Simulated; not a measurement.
# OsTiO3, PBE0: a self-consistent calculation at fixed positions

Program: an electronic-structure code (development build), plane waves with its own PAW datasets. The cell is a known structure type with other elements put in, at an estimated volume. It was generated, and needn't be a real material.

## Input

Lengths are in Å, energies in eV and positions fractional. Keys for the starting density, mixing and convergence are left out.

```yaml
crystal:
  lattice:
    - [3.656742, 0.0, 0.0]
    - [0.0, 3.656742, 0.0]
    - [0.0, 0.0, 3.656742]
  atoms:
    - { symbol: Os, position: [0.0, 0.0, 0.0], spin: 2.0 }
    - { symbol: Ti, position: [0.5, 0.5, 0.5], spin: 1.0 }
    - { symbol: O, position: [0.0, 0.5, 0.5], spin: 0.0 }
    - { symbol: O, position: [0.5, 0.0, 0.5], spin: 0.0 }
    - { symbol: O, position: [0.5, 0.5, 0.0], spin: 0.0 }
kpoints:
  mp_grid: { grid: [5, 5, 5], shift: [0, 0, 0] }
magnetization:
  spin_polarized: true
scf:
  occupations: { method: gaussian, width: 0.0244 }
hamiltonian:
  pseudopotentials: { kind: paw }
  xc: pbe0
basis:
  ecutwfc: 420
```

## Result

- Free energy: -15580.8581 eV per cell, -3116.1716 eV per atom (its zero depends on the PAW datasets)
- Energy extrapolated to zero smearing: -15580.8581 eV per cell
- Valence electrons: 46
- k-points at the start of the run: 10
- Spin: collinear
- Total spin moment of the cell: about 4.0 μB

Electrons near each atom are the smooth valence density's integral over a sphere (radii in Å: Os 1.40, Ti 1.40, O 0.95). The spheres may overlap, only waves up to 11 Å⁻¹ are summed, and the values aren't ionic charges. The spin moments are the program's own, from other spheres that don't overlap.

| Atom | Electrons | Spin moment, μB |
|---|---|---|
| Os 1 | 14.13 | 3.03 |
| Ti 2 | 13.52 | -0.02 |
| O 3 | 5.88 | 0.15 |
| O 4 | 5.89 | 0.15 |
| O 5 | 5.89 | 0.15 |

Long-wave Fourier components of the smooth valence density, as its integral over the cell times exp(-iG·r), in electrons:

| h k l | d, Å | Re | Im |
|---|---|---|---|
| 0 0 1 | 3.657 | -2.60 | 0.00 |
| 0 1 0 | 3.657 | -2.59 | 0.00 |
| 1 0 0 | 3.657 | -2.47 | 0.00 |
| 0 1 1 | 2.586 | 9.82 | 0.00 |
| 0 1 -1 | 2.586 | 9.82 | 0.00 |
| 1 0 1 | 2.586 | 9.98 | 0.00 |
| 1 0 -1 | 2.586 | 9.98 | 0.00 |
| 1 1 0 | 2.586 | 9.99 | 0.00 |
| 1 -1 0 | 2.586 | 9.99 | 0.00 |
| 1 1 1 | 2.111 | 10.5 | 0.00 |
| 1 1 -1 | 2.111 | 10.5 | 0.00 |
| 1 -1 1 | 2.111 | 10.5 | 0.00 |
| 1 -1 -1 | 2.111 | 10.5 | 0.00 |
| 0 0 2 | 1.828 | 16.7 | 0.00 |

This state isn't known to be the ground state. A hybrid can settle in a wrong state on a partly filled d or f shell, so these values are doubtful.
